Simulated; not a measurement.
# Fe2Cr4S8, a composed functional: a self-consistent calculation at fixed positions

Program: an electronic-structure code (development build), plane waves with its own PAW datasets. The cell is strained, with displaced atoms. It was generated, and needn't be a real material.

## Input

Lengths are in Å, energies in eV and positions fractional. Keys for the starting density, mixing and convergence are left out.

```yaml
crystal:
  lattice:
    - [-0.003992, 5.019865, 5.047985]
    - [5.017975, 0.004505, 5.039487]
    - [5.019104, 5.012496, 0.003377]
  atoms:
    - { symbol: Fe, position: [0.097138, 0.137297, 0.117783] }
    - { symbol: Fe, position: [0.871251, 0.861751, 0.901486] }
    - { symbol: Cr, position: [0.494863, 0.505631, 0.491954] }
    - { symbol: Cr, position: [0.999278, 0.479727, 0.514446] }
    - { symbol: Cr, position: [0.482305, 0.501192, 0.978656] }
    - { symbol: Cr, position: [0.530382, 0.019918, 0.464612] }
    - { symbol: S, position: [0.249658, 0.251377, 0.259854] }
    - { symbol: S, position: [0.28917, 0.765272, 0.747113] }
    - { symbol: S, position: [0.233908, 0.261868, 0.742278] }
    - { symbol: S, position: [0.752492, 0.29424, 0.728881] }
    - { symbol: S, position: [0.723502, 0.268972, 0.251767] }
    - { symbol: S, position: [0.760035, 0.704701, 0.748795] }
    - { symbol: S, position: [0.228405, 0.739563, 0.269186] }
    - { symbol: S, position: [0.782874, 0.754027, 0.250337] }
kpoints:
  mp_grid: { grid: [3, 3, 3], shift: [0.5, 0.0, 0.0] }
magnetization:
  spin_polarized: false
scf:
  occupations: { method: fermi_dirac }
  lower_state_search: "off"
hamiltonian:
  pseudopotentials: { kind: paw }
  xc: { exchange: slater, correlation: pbe }
basis:
  ecutwfc: 420
```

## Result

- Free energy: -28798.9663 eV per cell, -2057.0690 eV per atom (its zero depends on the PAW datasets)
- Energy extrapolated to zero smearing: -28798.5350 eV per cell
- Valence electrons: 136
- k-points at the start of the run: 14
- Spin: not polarised

Electrons near each atom are the smooth valence density's integral over a sphere (radii in Å: Fe 1.40, Cr 1.40, S 1.32). The spheres may overlap, only waves up to 11 Å⁻¹ are summed, and the values aren't ionic charges.

| Atom | Electrons |
|---|---|
| Fe 1 | 15.86 |
| Fe 2 | 15.67 |
| Cr 3 | 13.13 |
| Cr 4 | 13.74 |
| Cr 5 | 13.52 |
| Cr 6 | 13.34 |
| S 7 | 5.26 |
| S 8 | 5.31 |
| S 9 | 5.32 |
| S 10 | 5.38 |
| S 11 | 5.44 |
| S 12 | 5.26 |
| S 13 | 5.22 |
| S 14 | 5.44 |

Long-wave Fourier components of the smooth valence density, as its integral over the cell times exp(-iG·r), in electrons:

| h k l | d, Å | Re | Im |
|---|---|---|---|
| 1 0 0 | 5.811 | -1.96 | 2.81 |
| 1 1 1 | 5.804 | 11.8 | 0.61 |
| 0 0 1 | 5.799 | -3.84 | -1.95 |
| 0 1 0 | 5.798 | -9.27 | -2.50 |
| 1 1 0 | 5.042 | 0.16 | 1.57 |
| 0 1 1 | 5.021 | 1.06 | -3.27 |
| 1 0 1 | 5.014 | 5.10 | -0.98 |
| 2 1 1 | 3.559 | -23.2 | -2.82 |
| 1 0 -1 | 3.559 | 23.6 | -0.02 |
| 1 2 1 | 3.556 | -24.9 | -4.43 |
| 0 1 -1 | 3.551 | 24.8 | 9.53 |
| 1 -1 0 | 3.549 | 24.2 | 3.62 |
| 1 1 2 | 3.547 | -24.9 | 5.62 |
| 2 1 0 | 3.041 | -35.7 | -10.5 |

This state isn't known to be the ground state.
